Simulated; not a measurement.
# TlSc3Pt, revPBE: a self-consistent calculation at fixed positions

Program: an electronic-structure code (development build), plane waves with its own PAW datasets. The cell is a known structure type with other elements put in, at an estimated volume. It was generated, and needn't be a real material.

## Input

Lengths are in Å, energies in eV and positions fractional. Keys for the starting density, mixing and convergence are left out.

```yaml
crystal:
  lattice:
    - [4.723397, 0.0, 0.0]
    - [0.0, 4.723397, 0.0]
    - [0.0, 0.0, 4.723397]
  atoms:
    - { symbol: Tl, position: [0.0, 0.0, 0.0] }
    - { symbol: Sc, position: [0.0, 0.5, 0.5] }
    - { symbol: Sc, position: [0.5, 0.0, 0.5] }
    - { symbol: Sc, position: [0.5, 0.5, 0.0] }
    - { symbol: Pt, position: [0.5, 0.5, 0.5] }
kpoints:
  mp_grid: { grid: [4, 4, 4], shift: [0.0, 0.0, 0.0] }
magnetization:
  spin_polarized: false
scf:
  occupations: { method: fermi_dirac, width: 0.0301 }
  lower_state_search: "off"
hamiltonian:
  pseudopotentials: { kind: paw }
  xc: revpbe
basis:
  ecutwfc: 420
```

## Result

- Free energy: -30404.1898 eV per cell, -6080.8380 eV per atom (its zero depends on the PAW datasets)
- Energy extrapolated to zero smearing: -30404.1803 eV per cell
- Valence electrons: 64
- k-points at the start of the run: 10
- Spin: not polarised

Electrons near each atom are the smooth valence density's integral over a sphere (radii in Å: Tl 1.40, Sc 1.40, Pt 1.40). The spheres may overlap, only waves up to 11 Å⁻¹ are summed, and the values aren't ionic charges.

| Atom | Electrons |
|---|---|
| Tl 1 | 11.35 |
| Sc 2 | 9.94 |
| Sc 3 | 9.94 |
| Sc 4 | 9.94 |
| Pt 5 | 17.79 |

Long-wave Fourier components of the smooth valence density, as its integral over the cell times exp(-iG·r), in electrons:

| h k l | d, Å | Re | Im |
|---|---|---|---|
| 0 0 1 | 4.723 | -13.2 | 0.00 |
| 0 1 0 | 4.723 | -13.2 | 0.00 |
| 1 0 0 | 4.723 | -13.2 | 0.00 |
| 0 1 1 | 3.340 | 12.8 | 0.00 |
| 0 1 -1 | 3.340 | 12.8 | 0.00 |
| 1 0 1 | 3.340 | 12.8 | 0.00 |
| 1 0 -1 | 3.340 | 12.8 | 0.00 |
| 1 1 0 | 3.340 | 12.8 | 0.00 |
| 1 -1 0 | 3.340 | 12.8 | 0.00 |
| 1 1 1 | 2.727 | 13.7 | 0.00 |
| 1 1 -1 | 2.727 | 13.7 | 0.00 |
| 1 -1 1 | 2.727 | 13.7 | 0.00 |
| 1 -1 -1 | 2.727 | 13.7 | 0.00 |
| 0 0 2 | 2.362 | 28.2 | 0.00 |

This state isn't known to be the ground state.
